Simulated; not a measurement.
# CdNi3N, HSE06: a self-consistent calculation at fixed positions

Program: an electronic-structure code (development build), plane waves with its own PAW datasets. The cell is strained, with displaced atoms. It was generated, and needn't be a real material.

## Input

Lengths are in Å, energies in eV and positions fractional. Keys for the starting density, mixing and convergence are left out.

```yaml
crystal:
  lattice:
    - [3.935294, -0.020215, 0.094552]
    - [-0.020215, 3.732552, -0.043171]
    - [0.094552, -0.043171, 3.884285]
  atoms:
    - { symbol: Cd, position: [0.993249, 0.03695, 0.93843] }
    - { symbol: Ni, position: [0.99623, 0.474109, 0.52948], spin: 2.0 }
    - { symbol: Ni, position: [0.533186, 0.986643, 0.508249], spin: 2.0 }
    - { symbol: Ni, position: [0.467057, 0.417009, 0.880266], spin: 2.0 }
    - { symbol: "N", position: [0.547665, 0.553468, 0.45396] }
kpoints:
  mp_grid: { grid: [5, 5, 5], shift: [0, 0, 0] }
magnetization:
  spin_polarized: true
scf:
  occupations: { method: gaussian, width: 0.0899 }
hamiltonian:
  pseudopotentials: { kind: paw }
  xc: hse06
basis:
  ecutwfc: 420
```

## Result

- Free energy: -26152.4870 eV per cell, -5230.4974 eV per atom (its zero depends on the PAW datasets)
- Energy extrapolated to zero smearing: -26152.4854 eV per cell
- Valence electrons: 79
- k-points at the start of the run: 63
- Spin: collinear
- Total spin moment of the cell: about 1.0 μB

Electrons near each atom are the smooth valence density's integral over a sphere (radii in Å: Cd 1.40, Ni 1.38, N 1.02). The spheres may overlap, only waves up to 11 Å⁻¹ are summed, and the values aren't ionic charges. The spin moments are the program's own, from other spheres that don't overlap.

| Atom | Electrons | Spin moment, μB |
|---|---|---|
| Cd 1 | 19.14 | 0.00 |
| Ni 2 | 18.29 | 0.40 |
| Ni 3 | 18.82 | 0.42 |
| Ni 4 | 18.59 | 0.08 |
| N 5 | 5.29 | 0.05 |

Long-wave Fourier components of the smooth valence density, as its integral over the cell times exp(-iG·r), in electrons:

| h k l | d, Å | Re | Im |
|---|---|---|---|
| 1 0 0 | 3.932 | -2.64 | 2.22 |
| 0 0 1 | 3.880 | -8.24 | 18.7 |
| 0 1 0 | 3.732 | -1.58 | -10.9 |
| 1 0 1 | 2.831 | 6.99 | -6.83 |
| 0 1 -1 | 2.720 | -0.73 | -3.47 |
| 1 -1 0 | 2.720 | 2.13 | 5.08 |
| 1 0 -1 | 2.697 | 3.24 | -3.93 |
| 1 1 0 | 2.694 | -1.28 | 3.58 |
| 0 1 1 | 2.660 | 11.4 | -11.3 |
| 1 -1 1 | 2.281 | 38.6 | 3.05 |
| 1 1 1 | 2.230 | 31.6 | 12.3 |
| 1 1 -1 | 2.195 | 40.4 | -0.63 |
| 1 -1 -1 | 2.177 | 35.4 | -12.6 |
| 2 0 0 | 1.966 | 40.0 | 0.15 |

This state isn't known to be the ground state.
